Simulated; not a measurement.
# Cs2YCl6Na, a composed functional: a self-consistent calculation at fixed positions

Program: an electronic-structure code (development build), plane waves with its own PAW datasets. The cell is a slab in vacuum. It was generated, and needn't be a real material.

## Input

Lengths are in Å, energies in eV and positions fractional. Keys for the starting density, mixing and convergence are left out.

```yaml
crystal:
  lattice:
    - [7.916615, 0.0, 0.0]
    - [-3.926779, -12.678023, 0.0]
    - [0.0, 0.0, 14.82554]
  atoms:
    - { symbol: Cs, position: [0.460983, 0.960749, 0.159554] }
    - { symbol: Cs, position: [0.79214, 0.676265, 0.048271] }
    - { symbol: "Y", position: [0.246109, 0.591578, 0.193466] }
    - { symbol: Cl, position: [0.805043, 0.189006, 0.039432] }
    - { symbol: Cl, position: [0.257929, 0.690877, 0.033744] }
    - { symbol: Cl, position: [0.44437, 0.475423, 0.128102] }
    - { symbol: Cl, position: [0.897578, 0.951583, 0.148328] }
    - { symbol: Cl, position: [0.306021, 0.196013, 0.036171] }
    - { symbol: Cl, position: [0.951522, 0.446932, 0.136723] }
    - { symbol: Na, position: [0.572643, 0.31518, 0.081111] }
kpoints:
  mp_grid: { grid: [3, 2, 1], shift: [0.0, 0.5, 0.0] }
magnetization:
  spin_polarized: false
scf:
  occupations: { method: cold, width: 0.0176 }
  lower_state_search: "off"
hamiltonian:
  pseudopotentials: { kind: paw }
  xc: { exchange: b88, correlation: lyp }
basis:
  ecutwfc: 420
```

## Result

- Free energy: -23250.8794 eV per cell, -2325.0879 eV per atom (its zero depends on the PAW datasets)
- Energy extrapolated to zero smearing: -23250.8782 eV per cell
- Valence electrons: 80
- k-points at the start of the run: 3
- Spin: not polarised

Electrons near each atom are the smooth valence density's integral over a sphere (radii in Å: Cs 1.40, Y 1.40, Cl 1.28, Na 1.40). The spheres may overlap, only waves up to 11 Å⁻¹ are summed, and the values aren't ionic charges.

| Atom | Electrons |
|---|---|
| Cs 1 | 6.65 |
| Cs 2 | 6.66 |
| Y 3 | 8.66 |
| Cl 4 | 6.05 |
| Cl 5 | 6.15 |
| Cl 6 | 6.18 |
| Cl 7 | 6.11 |
| Cl 8 | 6.13 |
| Cl 9 | 6.13 |
| Na 10 | 8.36 |

Long-wave Fourier components of the smooth valence density, as its integral over the cell times exp(-iG·r), in electrons:

| h k l | d, Å | Re | Im |
|---|---|---|---|
| 0 0 1 | 14.825 | 57.6 | -43.9 |
| 0 1 0 | 12.678 | -11.5 | -1.29 |
| 0 1 1 | 9.635 | -5.04 | 2.87 |
| 0 1 -1 | 9.635 | -9.87 | -12.2 |
| 1 0 0 | 7.562 | -7.02 | -3.00 |
| 1 -1 0 | 7.551 | -6.76 | 1.05 |
| 0 0 2 | 7.413 | 14.7 | -51.1 |
| 1 0 1 | 6.737 | -9.53 | 5.09 |
| 1 0 -1 | 6.737 | -1.61 | -2.67 |
| 1 -1 1 | 6.729 | 2.30 | 1.68 |
| 1 -1 -1 | 6.729 | -7.32 | -9.45 |
| 0 1 2 | 6.399 | -2.46 | -0.22 |
| 0 1 -2 | 6.399 | 2.03 | -16.9 |
| 0 2 0 | 6.339 | 1.81 | -7.21 |

This state isn't known to be the ground state.
